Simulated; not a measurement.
# CdMgC2O6, a composed functional: a self-consistent calculation at fixed positions

Program: an electronic-structure code (development build), plane waves with its own PAW datasets. The cell is strained, with displaced atoms. It was generated, and needn't be a real material.

## Input

Lengths are in Å, energies in eV and positions fractional. Keys for the starting density, mixing and convergence are left out.

```yaml
crystal:
  lattice:
    - [2.367342, 4.091948, 0.001564]
    - [-2.384509, 4.10186, 0.008606]
    - [-0.001963, -2.724861, 5.175777]
  atoms:
    - { symbol: Cd, position: [0.984878, 0.033787, 0.009287] }
    - { symbol: Mg, position: [0.515647, 0.512405, 0.507487] }
    - { symbol: C, position: [0.223911, 0.244242, 0.718003] }
    - { symbol: C, position: [0.744286, 0.779857, 0.26861] }
    - { symbol: O, position: [0.746073, 0.75762, 0.84627] }
    - { symbol: O, position: [0.317316, 0.760496, 0.851122] }
    - { symbol: O, position: [0.754418, 0.309706, 0.828951] }
    - { symbol: O, position: [0.228906, 0.232473, 0.179437] }
    - { symbol: O, position: [0.704438, 0.22785, 0.17123] }
    - { symbol: O, position: [0.225631, 0.694774, 0.166186] }
kpoints:
  mp_grid: { grid: [3, 3, 2], shift: [0, 0, 0] }
magnetization:
  spin_polarized: false
scf:
  occupations: { method: fermi_dirac }
hamiltonian:
  pseudopotentials: { kind: paw }
  xc: { preset: r2scan0, exx: 0.289 }
basis:
  ecutwfc: 500
```

## Result

The hybrid ran on the mesh above. Its free energy and density were then corrected to a 5×5×4 mesh, by adding the change that an r2SCAN run showed between the two meshes.

- Free energy: -14060.3365 eV per cell, -1406.0337 eV per atom (its zero depends on the PAW datasets)
- Valence electrons: 74
- k-points at the start of the run: 10
- Spin: not polarised

Electrons near each atom are the smooth valence density's integral over a sphere (radii in Å: Cd 1.40, Mg 1.40, C 1.06, O 0.95). The spheres may overlap, only waves up to 11 Å⁻¹ are summed, and the values aren't ionic charges.

| Atom | Electrons |
|---|---|
| Cd 1 | 23.10 |
| Mg 2 | 9.29 |
| C 3 | 2.67 |
| C 4 | 2.66 |
| O 5 | 5.63 |
| O 6 | 5.67 |
| O 7 | 5.84 |
| O 8 | 5.91 |
| O 9 | 5.93 |
| O 10 | 5.66 |

Long-wave Fourier components of the smooth valence density, as its integral over the cell times exp(-iG·r), in electrons:

| h k l | d, Å | Re | Im |
|---|---|---|---|
| 0 0 1 | 5.179 | 24.2 | -1.41 |
| 0 1 0 | 3.984 | 6.00 | -2.60 |
| 1 0 0 | 3.966 | 5.73 | 2.56 |
| 1 1 -1 | 3.959 | 5.34 | -0.50 |
| 0 1 -1 | 3.633 | 25.3 | 0.24 |
| 1 0 -1 | 3.630 | 25.5 | 3.36 |
| 1 1 0 | 3.627 | 25.4 | -4.07 |
| 0 1 1 | 2.831 | 14.1 | -3.80 |
| 1 0 1 | 2.819 | 13.6 | -1.30 |
| 1 1 -2 | 2.815 | 14.0 | -0.24 |
| 0 0 2 | 2.590 | 3.59 | -1.32 |
| 1 0 -2 | 2.479 | 12.4 | 3.66 |
| 1 1 1 | 2.479 | 14.0 | -0.78 |
| 0 1 -2 | 2.476 | 13.4 | 1.29 |

This state isn't known to be the ground state.
